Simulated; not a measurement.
# NiRh2Se4Zn2Pb2Ba2, a composed functional: a self-consistent calculation at fixed positions

Program: an electronic-structure code (development build), plane waves with its own PAW datasets. The cell is a stack of two films. It was generated, and needn't be a real material.

## Input

Lengths are in Å, energies in eV and positions fractional. Keys for the starting density, mixing and convergence are left out.

```yaml
crystal:
  lattice:
    - [5.362259, 0.002892, -0.006725]
    - [-2.576021, 4.770589, 0.003508]
    - [-0.015085, 0.000689, 12.004985]
  atoms:
    - { symbol: Ni, position: [0.336205, 0.353565, 0.344736] }
    - { symbol: Rh, position: [0.999466, 0.644621, 0.084373] }
    - { symbol: Rh, position: [0.599335, 0.785667, 0.258978] }
    - { symbol: Se, position: [0.311966, 0.529498, 0.110262] }
    - { symbol: Se, position: [0.268106, 0.960031, 0.200374] }
    - { symbol: Se, position: [0.742843, 0.494501, 0.317655] }
    - { symbol: Se, position: [0.806841, 0.950035, 0.028814] }
    - { symbol: Zn, position: [0.716333, 0.531949, 0.612649] }
    - { symbol: Zn, position: [0.980556, 0.183165, 0.894618] }
    - { symbol: Pb, position: [0.643115, 0.48314, 0.900092] }
    - { symbol: Pb, position: [0.987634, 0.127703, 0.598559] }
    - { symbol: Ba, position: [0.354122, 0.89025, 0.752248] }
    - { symbol: Ba, position: [0.357399, 0.860454, 0.464039] }
kpoints:
  mp_grid: { grid: [4, 4, 2], shift: [0.0, 0.0, 0.5] }
magnetization:
  spin_polarized: false
scf:
  occupations: { method: fermi_dirac }
  lower_state_search: "off"
hamiltonian:
  pseudopotentials: { kind: paw }
  xc:
    exchange: { pbe: { weight: 1.0, kappa: 0.906, mu: 0.1452 } }
    correlation: pbesol
basis:
  ecutwfc: 420
```

## Result

- Free energy: -82218.0435 eV per cell, -6324.4649 eV per atom (its zero depends on the PAW datasets)
- Energy extrapolated to zero smearing: -82217.8972 eV per cell
- Valence electrons: 188
- k-points at the start of the run: 16
- Spin: not polarised

Electrons near each atom are the smooth valence density's integral over a sphere (radii in Å: Ni 1.38, Rh 1.40, Se 1.40, Zn 1.40, Pb 1.40, Ba 1.40). The spheres may overlap, only waves up to 11 Å⁻¹ are summed, and the values aren't ionic charges.

| Atom | Electrons |
|---|---|
| Ni 1 | 18.09 |
| Rh 2 | 16.95 |
| Rh 3 | 16.70 |
| Se 4 | 15.61 |
| Se 5 | 15.43 |
| Se 6 | 15.71 |
| Se 7 | 15.49 |
| Zn 8 | 11.00 |
| Zn 9 | 11.68 |
| Pb 10 | 12.10 |
| Pb 11 | 12.07 |
| Ba 12 | 7.40 |
| Ba 13 | 7.48 |

Long-wave Fourier components of the smooth valence density, as its integral over the cell times exp(-iG·r), in electrons:

| h k l | d, Å | Re | Im |
|---|---|---|---|
| 0 0 1 | 12.005 | 20.4 | -43.6 |
| 0 0 2 | 6.003 | -7.77 | -9.41 |
| 0 1 0 | 4.772 | -16.2 | 14.1 |
| 1 0 0 | 4.720 | -3.75 | 5.40 |
| 1 -1 0 | 4.630 | 26.4 | -0.67 |
| 0 1 1 | 4.435 | 22.7 | 27.5 |
| 0 1 -1 | 4.434 | -17.1 | 1.78 |
| 1 0 -1 | 4.396 | 34.7 | -15.3 |
| 1 0 1 | 4.389 | -1.07 | 23.5 |
| 1 -1 -1 | 4.323 | -0.42 | 17.5 |
| 1 -1 1 | 4.316 | -7.18 | 6.37 |
| 0 0 3 | 4.002 | 20.2 | 17.0 |
| 0 1 2 | 3.736 | 28.8 | -15.4 |
| 0 1 -2 | 3.735 | -24.9 | 5.26 |

This state isn't known to be the ground state.
